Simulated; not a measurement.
# MoN2H6S2, r2SCAN: a self-consistent calculation at fixed positions

Program: an electronic-structure code (development build), plane waves with its own PAW datasets. The system is an isolated atom, molecule or cluster in a periodic box.

## Input

Lengths are in Å, energies in eV and positions fractional. Keys for the starting density, mixing and convergence are left out.

```yaml
crystal:
  lattice:
    - [12.901856, 0.0, 0.0]
    - [0.0, 13.367904, 0.0]
    - [0.0, 0.0, 13.191581]
  atoms:
    - { symbol: Mo, position: [0.481079463, 0.452847933, 0.545092238] }
    - { symbol: "N", position: [0.395643342, 0.609305545, 0.575510943] }
    - { symbol: H, position: [0.457225515, 0.66946999, 0.585656074] }
    - { symbol: H, position: [0.364970222, 0.630748896, 0.516623859] }
    - { symbol: H, position: [0.342469603, 0.603376745, 0.642881789] }
    - { symbol: "N", position: [0.44456726, 0.407181691, 0.381437267] }
    - { symbol: H, position: [0.464328639, 0.447965136, 0.334948001] }
    - { symbol: H, position: [0.471512612, 0.33053001, 0.372140192] }
    - { symbol: H, position: [0.355629752, 0.38257467, 0.382413719] }
    - { symbol: S, position: [0.429793027, 0.340426629, 0.665051999] }
    - { symbol: S, position: [0.657530397, 0.478787564, 0.562413657] }
kpoints:
  mp_grid: { grid: [1, 1, 1], shift: [0.0, 0.0, 0.0] }
magnetization:
  spin_polarized: false
scf:
  occupations: { method: fermi_dirac }
  lower_state_search: "off"
hamiltonian:
  pseudopotentials: { kind: paw }
  xc: r2scan
basis:
  ecutwfc: 500
```

## Result

- Free energy: -7642.7292 eV per cell, -694.7936 eV per atom (its zero depends on the PAW datasets)
- Energy extrapolated to zero smearing: -7642.6806 eV per cell
- Valence electrons: 42
- k-points at the start of the run: 1
- Spin: not polarised

Electrons near each atom are the smooth valence density's integral over a sphere (radii in Å: Mo 1.40, N 1.02, H 0.66, S 1.32). The spheres may overlap, only waves up to 11 Å⁻¹ are summed, and the values aren't ionic charges.

| Atom | Electrons |
|---|---|
| Mo 1 | 12.49 |
| N 2 | 5.36 |
| H 3 | 0.76 |
| H 4 | 1.18 |
| H 5 | 0.76 |
| N 6 | 5.43 |
| H 7 | 1.31 |
| H 8 | 0.83 |
| H 9 | 0.69 |
| S 10 | 5.21 |
| S 11 | 5.18 |

Long-wave Fourier components of the smooth valence density, as its integral over the cell times exp(-iG·r), in electrons:

| h k l | d, Å | Re | Im |
|---|---|---|---|
| 0 1 0 | 13.368 | -33.7 | -9.13 |
| 0 0 1 | 13.192 | -33.4 | 9.48 |
| 1 0 0 | 12.902 | -34.7 | -6.39 |
| 0 1 1 | 9.390 | 28.0 | -1.15 |
| 0 1 -1 | 9.390 | 27.2 | 12.2 |
| 1 1 0 | 9.283 | 27.2 | 12.1 |
| 1 -1 0 | 9.283 | 28.2 | -5.08 |
| 1 0 1 | 9.224 | 28.6 | -3.11 |
| 1 0 -1 | 9.224 | 26.6 | 11.2 |
| 1 1 1 | 7.592 | -23.6 | -1.85 |
| 1 1 -1 | 7.592 | -23.0 | -13.1 |
| 1 -1 1 | 7.592 | -21.6 | 7.44 |
| 1 -1 -1 | 7.592 | -22.8 | -0.92 |
| 0 2 0 | 6.684 | 15.8 | 12.4 |

This state isn't known to be the ground state.
